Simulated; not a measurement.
# Br4Zn8N4, a composed functional: a self-consistent calculation at fixed positions

Program: an electronic-structure code (development build), plane waves with its own PAW datasets. The cell is a known structure type with other elements put in, at an estimated volume, with no exact symmetry. It was generated, and needn't be a real material.

## Input

Lengths are in Å, energies in eV and positions fractional. Keys for the starting density, mixing and convergence are left out.

```yaml
crystal:
  lattice:
    - [6.22467583, -0.03406523, -0.06235252]
    - [-0.04188386, 7.52636291, -0.16240082]
    - [-0.06106987, -0.12936889, 6.06463885]
  atoms:
    - { symbol: Br, position: [0.450764, 0.391047, 0.387141] }
    - { symbol: Br, position: [0.580322, 0.628794, 0.861097] }
    - { symbol: Br, position: [0.082671, 0.876719, 0.891398] }
    - { symbol: Br, position: [0.91707, 0.091145, 0.370082] }
    - { symbol: Zn, position: [0.624163, 0.691698, 0.353286] }
    - { symbol: Zn, position: [0.354166, 0.33665, 0.832452] }
    - { symbol: Zn, position: [0.865776, 0.166978, 0.856721] }
    - { symbol: Zn, position: [0.143874, 0.815804, 0.358069] }
    - { symbol: Zn, position: [0.504488, 0.945203, 0.652065] }
    - { symbol: Zn, position: [0.517995, 0.020886, 0.176937] }
    - { symbol: Zn, position: [0.011831, 0.446123, 0.167279] }
    - { symbol: Zn, position: [0.968521, 0.548131, 0.689445] }
    - { symbol: "N", position: [0.434223, 0.873211, 0.372472] }
    - { symbol: "N", position: [0.558689, 0.135732, 0.890087] }
    - { symbol: "N", position: [0.044256, 0.379068, 0.883002] }
    - { symbol: "N", position: [0.930465, 0.629641, 0.381129] }
kpoints:
  mp_grid: { grid: [3, 3, 3], shift: [0.5, 0.5, 0.5] }
magnetization:
  spin_polarized: false
scf:
  occupations: { method: cold, width: 0.0345 }
  lower_state_search: "off"
hamiltonian:
  pseudopotentials: { kind: paw }
  xc:
    exchange: { pbe: { weight: 1.0, kappa: 0.95, mu: 0.1218 } }
    correlation: { pbe: { weight: 1.0, beta: 0.084 } }
basis:
  ecutwfc: 420
```

## Result

- Free energy: -38584.8712 eV per cell, -2411.5544 eV per atom (its zero depends on the PAW datasets)
- Energy extrapolated to zero smearing: -38584.8712 eV per cell
- Valence electrons: 144
- k-points at the start of the run: 14
- Spin: not polarised

Electrons near each atom are the smooth valence density's integral over a sphere (radii in Å: Br 1.40, Zn 1.40, N 1.02). The spheres may overlap, only waves up to 11 Å⁻¹ are summed, and the values aren't ionic charges.

| Atom | Electrons |
|---|---|
| Br 1 | 6.08 |
| Br 2 | 6.10 |
| Br 3 | 6.07 |
| Br 4 | 6.10 |
| Zn 5 | 11.80 |
| Zn 6 | 11.38 |
| Zn 7 | 11.57 |
| Zn 8 | 11.79 |
| Zn 9 | 11.72 |
| Zn 10 | 11.84 |
| Zn 11 | 11.79 |
| Zn 12 | 11.68 |
| N 13 | 5.22 |
| N 14 | 4.79 |
| N 15 | 5.01 |
| N 16 | 4.84 |

Long-wave Fourier components of the smooth valence density, as its integral over the cell times exp(-iG·r), in electrons:

| h k l | d, Å | Re | Im |
|---|---|---|---|
| 0 1 0 | 7.521 | 0.94 | 4.83 |
| 1 0 0 | 6.223 | -0.97 | 3.00 |
| 0 0 1 | 6.059 | -1.10 | 0.30 |
| 1 -1 0 | 4.822 | -25.1 | 4.89 |
| 0 1 -1 | 4.821 | -20.6 | -22.7 |
| 1 1 0 | 4.767 | -24.7 | -1.65 |
| 0 1 1 | 4.622 | 17.7 | -30.7 |
| 1 0 -1 | 4.387 | 5.95 | -1.76 |
| 1 0 1 | 4.298 | 4.22 | 1.67 |
| 1 1 -1 | 3.828 | 8.07 | 7.45 |
| 1 -1 1 | 3.795 | -5.88 | 11.9 |
| 0 2 0 | 3.760 | 10.5 | 5.21 |
| 1 -1 -1 | 3.752 | 2.95 | 5.45 |
| 1 1 1 | 3.671 | -8.17 | 6.32 |

This state isn't known to be the ground state.
